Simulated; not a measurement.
# Ir4CB2CeSi2N, PBE: a self-consistent calculation at fixed positions

Program: an electronic-structure code (development build), plane waves with its own PAW datasets. The cell is a stack of two films. It was generated, and needn't be a real material.

## Input

Lengths are in Å, energies in eV and positions fractional. Keys for the starting density, mixing and convergence are left out.

```yaml
crystal:
  lattice:
    - [3.795848, -0.003782, 0.03262]
    - [0.003782, -3.99045, 0.113764]
    - [0.086626, -0.302118, 10.451029]
  atoms:
    - { symbol: Ir, position: [0.370117, 0.352004, 0.322237], spin: 1.0 }
    - { symbol: Ir, position: [0.882772, 0.840842, 0.321355], spin: 1.0 }
    - { symbol: C, position: [0.856241, 0.354453, 0.072015] }
    - { symbol: B, position: [0.376388, 0.863373, 0.43611] }
    - { symbol: B, position: [0.875242, 0.363698, 0.214039] }
    - { symbol: Ce, position: [0.385828, 0.834487, 0.070205], spin: 1.0 }
    - { symbol: Ir, position: [0.257411, 0.488601, 0.609], spin: 1.0 }
    - { symbol: Ir, position: [0.739489, 0.008051, 0.599577], spin: 1.0 }
    - { symbol: Si, position: [0.768526, 0.456922, 0.936454] }
    - { symbol: Si, position: [0.755777, 0.470858, 0.72504] }
    - { symbol: "N", position: [0.235253, 0.971744, 0.82901] }
kpoints:
  mp_grid: { grid: [5, 5, 2], shift: [0.0, 0.5, 0.0] }
magnetization:
  spin_polarized: true
scf:
  occupations: { method: fermi_dirac }
hamiltonian:
  pseudopotentials: { kind: paw }
  xc: pbe
basis:
  ecutwfc: 420
```

## Result

- Free energy: -56530.3616 eV per cell, -5139.1238 eV per atom (its zero depends on the PAW datasets)
- Energy extrapolated to zero smearing: -56530.2100 eV per cell
- Valence electrons: 103
- k-points at the start of the run: 26
- Spin: collinear, with every site's spin moment under 0.01 μB

Electrons near each atom are the smooth valence density's integral over a sphere (radii in Å: Ir 1.40, C 1.06, B 1.15, Ce 1.40, Si 1.40, N 1.02). The spheres may overlap, only waves up to 11 Å⁻¹ are summed, and the values aren't ionic charges.

| Atom | Electrons |
|---|---|
| Ir 1 | 16.14 |
| Ir 2 | 16.14 |
| C 3 | 4.41 |
| B 4 | 2.87 |
| B 5 | 3.44 |
| Ce 6 | 9.43 |
| Ir 7 | 16.21 |
| Ir 8 | 16.04 |
| Si 9 | 4.58 |
| Si 10 | 4.34 |
| N 11 | 4.30 |

Long-wave Fourier components of the smooth valence density, as its integral over the cell times exp(-iG·r), in electrons:

| h k l | d, Å | Re | Im |
|---|---|---|---|
| 0 0 1 | 10.437 | -23.3 | -10.4 |
| 0 0 2 | 5.218 | -6.41 | -8.87 |
| 0 1 0 | 3.986 | 0.98 | 2.21 |
| 0 1 1 | 3.796 | 2.05 | 3.45 |
| 1 0 0 | 3.795 | -3.04 | -2.86 |
| 0 1 -1 | 3.654 | -1.29 | 0.86 |
| 1 0 1 | 3.586 | 1.17 | -1.34 |
| 1 0 -1 | 3.548 | -1.15 | -0.23 |
| 0 0 3 | 3.479 | 28.6 | 17.0 |
| 0 1 2 | 3.259 | 0.79 | 5.03 |
| 1 0 2 | 3.094 | -0.90 | 3.00 |
| 0 1 -2 | 3.083 | 3.41 | -0.60 |
| 1 0 -2 | 3.045 | -6.56 | -1.43 |
| 1 1 0 | 2.750 | -0.93 | 23.0 |

This state isn't known to be the ground state. An open f shell has many self-consistent states, and a run often ends in a higher one.
